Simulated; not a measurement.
# GaI3OH, PBE: a self-consistent calculation at fixed positions

Program: an electronic-structure code (development build), plane waves with its own PAW datasets. The system is an isolated atom, molecule or cluster in a periodic box.

## Input

Lengths are in Å, energies in eV and positions fractional. Keys for the starting density, mixing and convergence are left out.

```yaml
crystal:
  lattice:
    - [13.853284, 0.0, 0.0]
    - [0.0, 13.917521, 0.0]
    - [0.0, 0.0, 13.476707]
  atoms:
    - { symbol: Ga, position: [0.501176601, 0.470243077, 0.451724632] }
    - { symbol: I, position: [0.425340734, 0.447506572, 0.640515977] }
    - { symbol: I, position: [0.650287903, 0.348097982, 0.436368211] }
    - { symbol: I, position: [0.560030828, 0.651902018, 0.4296428] }
    - { symbol: O, position: [0.396570558, 0.438728439, 0.359484023] }
    - { symbol: H, position: [0.349712097, 0.416374544, 0.388435966] }
kpoints:
  mp_grid: { grid: [1, 1, 1], shift: [0.0, 0.0, 0.0] }
magnetization:
  spin_polarized: false
scf:
  occupations: { method: fermi_dirac }
  lower_state_search: "off"
hamiltonian:
  pseudopotentials: { kind: paw }
  xc: pbe
total_charge: 1
basis:
  ecutwfc: 420
```

## Result

- Free energy: -26897.3313 eV per cell, -4482.8886 eV per atom (its zero depends on the PAW datasets)
- Energy extrapolated to zero smearing: -26897.0960 eV per cell
- Valence electrons: 70
- k-points at the start of the run: 1
- Spin: not polarised

Electrons near each atom are the smooth valence density's integral over a sphere (radii in Å: Ga 1.40, I 1.40, O 0.95, H 0.66). The spheres may overlap, only waves up to 11 Å⁻¹ are summed, and the values aren't ionic charges.

| Atom | Electrons |
|---|---|
| Ga 1 | 11.92 |
| I 2 | 14.89 |
| I 3 | 14.91 |
| I 4 | 14.91 |
| O 5 | 5.86 |
| H 6 | 1.53 |

Long-wave Fourier components of the smooth valence density, as its integral over the cell times exp(-iG·r), in electrons:

| h k l | d, Å | Re | Im |
|---|---|---|---|
| 0 1 0 | 13.918 | -52.9 | -10.3 |
| 1 0 0 | 13.853 | -57.0 | 7.56 |
| 0 0 1 | 13.477 | -56.3 | -9.67 |
| 1 1 0 | 9.818 | 45.9 | 4.26 |
| 1 -1 0 | 9.818 | 42.4 | -4.73 |
| 0 1 1 | 9.682 | 43.5 | 11.6 |
| 0 1 -1 | 9.682 | 40.0 | 3.08 |
| 1 0 1 | 9.660 | 55.6 | -3.15 |
| 1 0 -1 | 9.660 | 36.1 | -16.5 |
| 1 1 1 | 7.936 | -47.3 | -4.66 |
| 1 1 -1 | 7.936 | -27.9 | 5.69 |
| 1 -1 1 | 7.936 | -35.2 | 5.31 |
| 1 -1 -1 | 7.936 | -29.2 | 5.78 |
| 0 2 0 | 6.959 | 17.5 | 18.1 |

This state isn't known to be the ground state.
